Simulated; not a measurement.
# PdMn3N, r2SCAN: a self-consistent calculation at fixed positions

Program: an electronic-structure code (development build), plane waves with its own PAW datasets. The cell matches entry 1009045 of the Crystallography Open Database, at 1.014 times its volume per atom.

## Input

Lengths are in Å, energies in eV and positions fractional. Keys for the starting density, mixing and convergence are left out.

```yaml
crystal:
  lattice:
    - [3.99678279, 0.0, 0.0]
    - [0.0, 3.99678279, 0.0]
    - [0.0, 0.0, 3.99678279]
  atoms:
    - { symbol: Pd, position: [0.0, 0.0, 0.0] }
    - { symbol: Mn, position: [0.0, 0.5, 0.5] }
    - { symbol: Mn, position: [0.5, 0.0, 0.5] }
    - { symbol: Mn, position: [0.5, 0.5, 0.0] }
    - { symbol: "N", position: [0.5, 0.5, 0.5] }
kpoints:
  mp_grid: { grid: [5, 5, 5], shift: [0.5, 0.5, 0.5] }
magnetization:
  spin_polarized: false
scf:
  occupations: { method: cold, width: 0.049 }
  lower_state_search: "off"
hamiltonian:
  pseudopotentials: { kind: paw }
  xc: r2scan
basis:
  ecutwfc: 500
```

## Result

- Free energy: -19080.0549 eV per cell, -3816.0110 eV per atom (its zero depends on the PAW datasets)
- Energy extrapolated to zero smearing: -19080.0538 eV per cell
- Valence electrons: 68
- k-points at the start of the run: 10
- Spin: not polarised

Electrons near each atom are the smooth valence density's integral over a sphere (radii in Å: Pd 1.40, Mn 1.40, N 1.02). The spheres may overlap, only waves up to 11 Å⁻¹ are summed, and the values aren't ionic charges.

| Atom | Electrons |
|---|---|
| Pd 1 | 17.29 |
| Mn 2 | 14.66 |
| Mn 3 | 14.66 |
| Mn 4 | 14.66 |
| N 5 | 5.06 |

Long-wave Fourier components of the smooth valence density, as its integral over the cell times exp(-iG·r), in electrons:

| h k l | d, Å | Re | Im |
|---|---|---|---|
| 0 0 1 | 3.997 | -1.94 | 0.00 |
| 0 1 0 | 3.997 | -1.94 | 0.00 |
| 1 0 0 | 3.997 | -1.94 | 0.00 |
| 0 1 1 | 2.826 | 4.22 | 0.00 |
| 0 1 -1 | 2.826 | 4.22 | 0.00 |
| 1 0 1 | 2.826 | 4.22 | 0.00 |
| 1 0 -1 | 2.826 | 4.22 | 0.00 |
| 1 1 0 | 2.826 | 4.22 | 0.00 |
| 1 -1 0 | 2.826 | 4.22 | 0.00 |
| 1 1 1 | 2.308 | 31.9 | 0.00 |
| 1 1 -1 | 2.308 | 31.9 | 0.00 |
| 1 -1 1 | 2.308 | 31.9 | 0.00 |
| 1 -1 -1 | 2.308 | 31.9 | 0.00 |
| 0 0 2 | 1.998 | 31.8 | 0.00 |

This state isn't known to be the ground state.
